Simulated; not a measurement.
# Si2Mg4, RPBE: a self-consistent calculation at fixed positions

Program: an electronic-structure code (development build), plane waves with its own PAW datasets. The cell is a slab in vacuum. It was generated, and needn't be a real material.

## Input

Lengths are in Å, energies in eV and positions fractional. Keys for the starting density, mixing and convergence are left out.

```yaml
crystal:
  lattice:
    - [4.499242, 0.0, 0.0]
    - [2.085016, -3.790011, 0.0]
    - [0.0, 0.0, 15.105151]
  atoms:
    - { symbol: Si, position: [0.823579, 0.839154, 0.161277] }
    - { symbol: Si, position: [0.544271, 0.509448, 0.360865] }
    - { symbol: Mg, position: [0.197645, 0.143597, 0.050667] }
    - { symbol: Mg, position: [0.893711, 0.70732, 0.30878] }
    - { symbol: Mg, position: [0.560864, 0.479976, 0.183157] }
    - { symbol: Mg, position: [0.198298, 0.140821, 0.421516] }
kpoints:
  mp_grid: { grid: [5, 5, 1], shift: [0.5, 0.5, 0.0] }
magnetization:
  spin_polarized: false
scf:
  occupations: { method: fermi_dirac, width: 0.0869 }
  lower_state_search: "off"
hamiltonian:
  pseudopotentials: { kind: paw }
  xc: rpbe
basis:
  ecutwfc: 420
```

## Result

- Free energy: -8981.3314 eV per cell, -1496.8886 eV per atom (its zero depends on the PAW datasets)
- Energy extrapolated to zero smearing: -8981.3184 eV per cell
- Valence electrons: 48
- k-points at the start of the run: 13
- Spin: not polarised

Electrons near each atom are the smooth valence density's integral over a sphere (radii in Å: Si 1.40, Mg 1.40). The spheres may overlap, only waves up to 11 Å⁻¹ are summed, and the values aren't ionic charges.

| Atom | Electrons |
|---|---|
| Si 1 | 3.38 |
| Si 2 | 3.39 |
| Mg 3 | 8.66 |
| Mg 4 | 9.34 |
| Mg 5 | 9.18 |
| Mg 6 | 8.89 |

Long-wave Fourier components of the smooth valence density, as its integral over the cell times exp(-iG·r), in electrons:

| h k l | d, Å | Re | Im |
|---|---|---|---|
| 0 0 1 | 15.105 | 0.69 | -32.1 |
| 0 0 2 | 7.553 | -2.67 | 1.82 |
| 0 0 3 | 5.035 | 3.26 | -10.8 |
| 1 0 0 | 3.942 | 2.76 | -4.43 |
| 1 0 1 | 3.814 | -0.01 | -0.80 |
| 1 0 -1 | 3.814 | -6.51 | -0.11 |
| 1 1 0 | 3.795 | -6.18 | -9.38 |
| 0 1 0 | 3.790 | -1.10 | -3.61 |
| 0 0 4 | 3.776 | -4.02 | 0.56 |
| 1 1 1 | 3.680 | 1.42 | 0.17 |
| 1 1 -1 | 3.680 | 5.18 | -3.32 |
| 0 1 1 | 3.676 | 2.29 | 2.84 |
| 0 1 -1 | 3.676 | -3.17 | -8.46 |
| 1 0 2 | 3.495 | 5.02 | -7.98 |

This state isn't known to be the ground state.
